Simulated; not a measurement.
# Rb2Ga14, a composed functional: a self-consistent calculation at fixed positions

Program: an electronic-structure code (development build), plane waves with its own PAW datasets. The cell is strained, with displaced atoms. It was generated, and needn't be a real material.

## Input

Lengths are in Å, energies in eV and positions fractional. Keys for the starting density, mixing and convergence are left out.

```yaml
crystal:
  lattice:
    - [6.510522, -0.183829, -0.015575]
    - [-3.414461, 5.77443, -0.048762]
    - [-3.330791, 1.891904, 9.079632]
  atoms:
    - { symbol: Rb, position: [0.215013, 0.799194, 0.596296] }
    - { symbol: Rb, position: [0.789915, 0.175889, 0.403875] }
    - { symbol: Ga, position: [0.199152, 0.873062, 0.928965] }
    - { symbol: Ga, position: [0.187633, 0.441794, 0.939373] }
    - { symbol: Ga, position: [0.552524, 0.765821, 0.927293] }
    - { symbol: Ga, position: [0.79515, 0.174763, 0.04502] }
    - { symbol: Ga, position: [0.397756, 0.150123, 0.070773] }
    - { symbol: Ga, position: [0.815879, 0.581731, 0.047141] }
    - { symbol: Ga, position: [0.463295, 0.554587, 0.367635] }
    - { symbol: Ga, position: [0.582625, 0.480183, 0.645676] }
    - { symbol: Ga, position: [0.210205, 0.777329, 0.243414] }
    - { symbol: Ga, position: [0.202674, 0.186546, 0.222205] }
    - { symbol: Ga, position: [0.799651, 0.769842, 0.234935] }
    - { symbol: Ga, position: [0.757361, 0.212812, 0.779689] }
    - { symbol: Ga, position: [0.19449, 0.258905, 0.758266] }
    - { symbol: Ga, position: [0.784814, 0.803963, 0.762929] }
kpoints:
  mp_grid: { grid: [4, 3, 2], shift: [0.0, 0.0, 0.0] }
magnetization:
  spin_polarized: false
scf:
  occupations: { method: fermi_dirac }
  lower_state_search: "off"
hamiltonian:
  pseudopotentials: { kind: paw }
  xc: { exchange: r2scan, correlation: pbesol }
basis:
  ecutwfc: 500
```

## Result

- Free energy: -59705.4350 eV per cell, -3731.5897 eV per atom (its zero depends on the PAW datasets)
- Energy extrapolated to zero smearing: -59705.4078 eV per cell
- Valence electrons: 200
- k-points at the start of the run: 14
- Spin: not polarised

Electrons near each atom are the smooth valence density's integral over a sphere (radii in Å: Rb 1.40, Ga 1.40). The spheres may overlap, only waves up to 11 Å⁻¹ are summed, and the values aren't ionic charges.

| Atom | Electrons |
|---|---|
| Rb 1 | 7.52 |
| Rb 2 | 7.50 |
| Ga 3 | 12.31 |
| Ga 4 | 12.38 |
| Ga 5 | 12.41 |
| Ga 6 | 12.23 |
| Ga 7 | 12.44 |
| Ga 8 | 12.24 |
| Ga 9 | 12.10 |
| Ga 10 | 12.24 |
| Ga 11 | 12.18 |
| Ga 12 | 12.18 |
| Ga 13 | 12.14 |
| Ga 14 | 12.19 |
| Ga 15 | 12.10 |
| Ga 16 | 12.27 |

Long-wave Fourier components of the smooth valence density, as the integral over the cell of the density times exp(-iG·r), in electrons:

| h k l | d, Å | Re | Im |
|---|---|---|---|
| 0 0 1 | 9.089 | 47.3 | 3.66 |
| 1 -1 -1 | 5.652 | 2.75 | -2.21 |
| 0 1 0 | 5.579 | -3.09 | 4.81 |
| 1 0 0 | 5.386 | -5.65 | 0.58 |
| 1 -1 0 | 5.335 | 21.1 | -1.09 |
| 0 1 1 | 5.201 | 20.0 | -8.02 |
| 1 0 -1 | 5.135 | 20.7 | -0.05 |
| 0 0 2 | 4.545 | -16.7 | 4.72 |
| 0 1 -1 | 4.406 | 2.86 | 1.85 |
| 1 -1 -2 | 4.399 | 4.79 | 2.51 |
| 1 0 1 | 4.255 | -2.32 | -4.48 |
| 1 -1 1 | 3.979 | -22.8 | -2.84 |
| 1 0 -2 | 3.905 | -19.0 | 1.93 |
| 0 1 2 | 3.892 | -20.9 | -3.58 |

This state isn't known to be the ground state.
